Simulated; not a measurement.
# O2YbMg2, r2SCAN with spin-orbit coupling: a self-consistent calculation at fixed positions

Program: an electronic-structure code (development build), plane waves with its own PAW datasets. The cell is a known structure type with other elements put in, at an estimated volume. It was generated, and needn't be a real material.

## Input

Lengths are in Å, energies in eV and positions fractional. Keys for the starting density, mixing and convergence are left out.

```yaml
crystal:
  lattice:
    - [3.921508, 0.0, 0.0]
    - [-1.960754, 3.396127, 0.0]
    - [0.0, 0.0, 6.358746]
  atoms:
    - { symbol: O, position: [0.6667, 0.3333, 0.24529] }
    - { symbol: O, position: [0.3333, 0.6667, 0.75471] }
    - { symbol: Yb, position: [0.0, 0.0, 0.0], spin: 1, spin_axis: [-0.78177, 0.62188, 0.04582] }
    - { symbol: Mg, position: [0.6667, 0.3333, 0.6317] }
    - { symbol: Mg, position: [0.3333, 0.6667, 0.3683] }
kpoints:
  mp_grid: { grid: [5, 5, 3], shift: [0.0, 0.0, 0.5] }
magnetization:
  noncollinear: true
  spin_orbit: true
scf:
  occupations: { method: gaussian, width: 0.0224 }
hamiltonian:
  pseudopotentials: { kind: paw_fr }
  xc: r2scan
basis:
  ecutwfc: 500
```

## Result

- Free energy: -18773.5097 eV per cell, -3754.7019 eV per atom (its zero depends on the PAW datasets)
- Energy extrapolated to zero smearing: -18773.5095 eV per cell
- Valence electrons: 56
- k-points at the start of the run: 38
- Spin: spinor wavefunctions
- Total spin moment of the cell: about (-0.2, 0.2, 0.0) μB

Electrons near each atom are the smooth valence density's integral over a sphere (radii in Å: O 0.95, Yb 1.40, Mg 1.40). The spheres may overlap, only waves up to 11 Å⁻¹ are summed, and the values aren't ionic charges. The spin moments are the program's own, under a smooth weight round each atom that overlaps its neighbours', so an atom can show some of a neighbour's spin and they needn't add up to the total.

| Atom | Electrons | Spin moment (x, y, z), μB |
|---|---|---|
| O 1 | 5.55 | -0.02, 0.02, 0.00 |
| O 2 | 5.55 | -0.02, 0.02, 0.00 |
| Yb 3 | 21.95 | 0.00, 0.00, 0.00 |
| Mg 4 | 8.88 | -0.02, 0.01, 0.00 |
| Mg 5 | 8.88 | -0.02, 0.01, 0.00 |

Long-wave Fourier components of the smooth valence density, as its integral over the cell times exp(-iG·r), in electrons:

| h k l | d, Å | Re | Im |
|---|---|---|---|
| 0 0 1 | 6.359 | 9.72 | 0.00 |
| 0 1 0 | 3.396 | 5.41 | 0.00 |
| 1 0 0 | 3.396 | 5.41 | 0.00 |
| 1 -1 0 | 3.396 | 5.40 | 0.00 |
| 0 0 2 | 3.179 | 6.55 | 0.00 |
| 0 1 1 | 2.996 | 22.2 | 0.00 |
| 0 1 -1 | 2.996 | 19.9 | 0.00 |
| 1 0 1 | 2.996 | 19.9 | 0.00 |
| 1 0 -1 | 2.996 | 22.2 | 0.00 |
| 1 -1 1 | 2.996 | 22.2 | 0.00 |
| 1 -1 -1 | 2.996 | 19.9 | 0.00 |
| 0 1 2 | 2.321 | 6.79 | 0.00 |
| 0 1 -2 | 2.321 | 29.2 | 0.00 |
| 1 0 2 | 2.321 | 29.2 | 0.00 |

This state isn't known to be the ground state.
